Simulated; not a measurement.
# BaNd2CoO5, PBE: a self-consistent calculation at fixed positions

Program: an electronic-structure code (development build), plane waves with its own PAW datasets. The cell is strained, with displaced atoms. It was generated, and needn't be a real material.

## Input

Lengths are in Å, energies in eV and positions fractional. Keys for the starting density, mixing and convergence are left out.

```yaml
crystal:
  lattice:
    - [-0.059913, 5.989569, 0.065248]
    - [3.803274, -0.038305, -0.036466]
    - [1.92818, 2.910997, -5.955052]
  atoms:
    - { symbol: Ba, position: [0.011089, 0.009383, 0.01102] }
    - { symbol: Nd, position: [0.686456, 0.245132, 0.592047] }
    - { symbol: Nd, position: [0.314235, 0.804223, 0.369888] }
    - { symbol: Co, position: [0.512715, 0.541685, 0.99188] }
    - { symbol: O, position: [0.488994, 0.985215, 0.021741] }
    - { symbol: O, position: [0.119497, 0.345209, 0.266926] }
    - { symbol: O, position: [0.593377, 0.362762, 0.298341] }
    - { symbol: O, position: [0.903393, 0.654777, 0.694552] }
    - { symbol: O, position: [0.393766, 0.620592, 0.710677] }
kpoints:
  mp_grid: { grid: [4, 5, 3], shift: [0.5, 0.5, 0.5] }
magnetization:
  spin_polarized: false
scf:
  occupations: { method: fermi_dirac }
  lower_state_search: "off"
hamiltonian:
  pseudopotentials: { kind: paw }
  xc: pbe
basis:
  ecutwfc: 420
```

## Result

- Free energy: -28581.3208 eV per cell, -3175.7023 eV per atom (its zero depends on the PAW datasets)
- Energy extrapolated to zero smearing: -28580.7413 eV per cell
- Valence electrons: 85
- k-points at the start of the run: 30
- Spin: not polarised

Electrons near each atom are the smooth valence density's integral over a sphere (radii in Å: Ba 1.40, Nd 1.40, Co 1.39, O 0.95). The spheres may overlap, only waves up to 11 Å⁻¹ are summed, and the values aren't ionic charges.

| Atom | Electrons |
|---|---|
| Ba 1 | 7.37 |
| Nd 2 | 11.61 |
| Nd 3 | 11.73 |
| Co 4 | 17.06 |
| O 5 | 5.81 |
| O 6 | 5.60 |
| O 7 | 5.64 |
| O 8 | 5.56 |
| O 9 | 5.59 |

Long-wave Fourier components of the smooth valence density, as its integral over the cell times exp(-iG·r), in electrons:

| h k l | d, Å | Re | Im |
|---|---|---|---|
| 0 0 1 | 5.968 | 5.79 | -2.72 |
| 1 0 0 | 5.399 | -22.6 | -0.64 |
| 1 0 1 | 5.306 | -20.2 | -1.17 |
| 0 1 1 | 3.643 | -7.77 | 0.79 |
| 0 1 0 | 3.603 | -13.3 | 2.92 |
| 1 0 -1 | 3.347 | 0.44 | -1.93 |
| 1 0 2 | 3.281 | -2.22 | 1.99 |
| 1 -1 0 | 3.239 | 0.07 | 0.24 |
| 1 1 1 | 3.181 | -4.19 | -4.14 |
| 2 0 1 | 2.994 | 15.1 | -0.82 |
| 0 0 2 | 2.984 | 6.78 | -1.41 |
| 1 -1 -1 | 2.880 | 18.2 | 3.35 |
| 1 -1 1 | 2.814 | 20.6 | 6.92 |
| 1 1 2 | 2.812 | 19.1 | -1.34 |

This state isn't known to be the ground state.
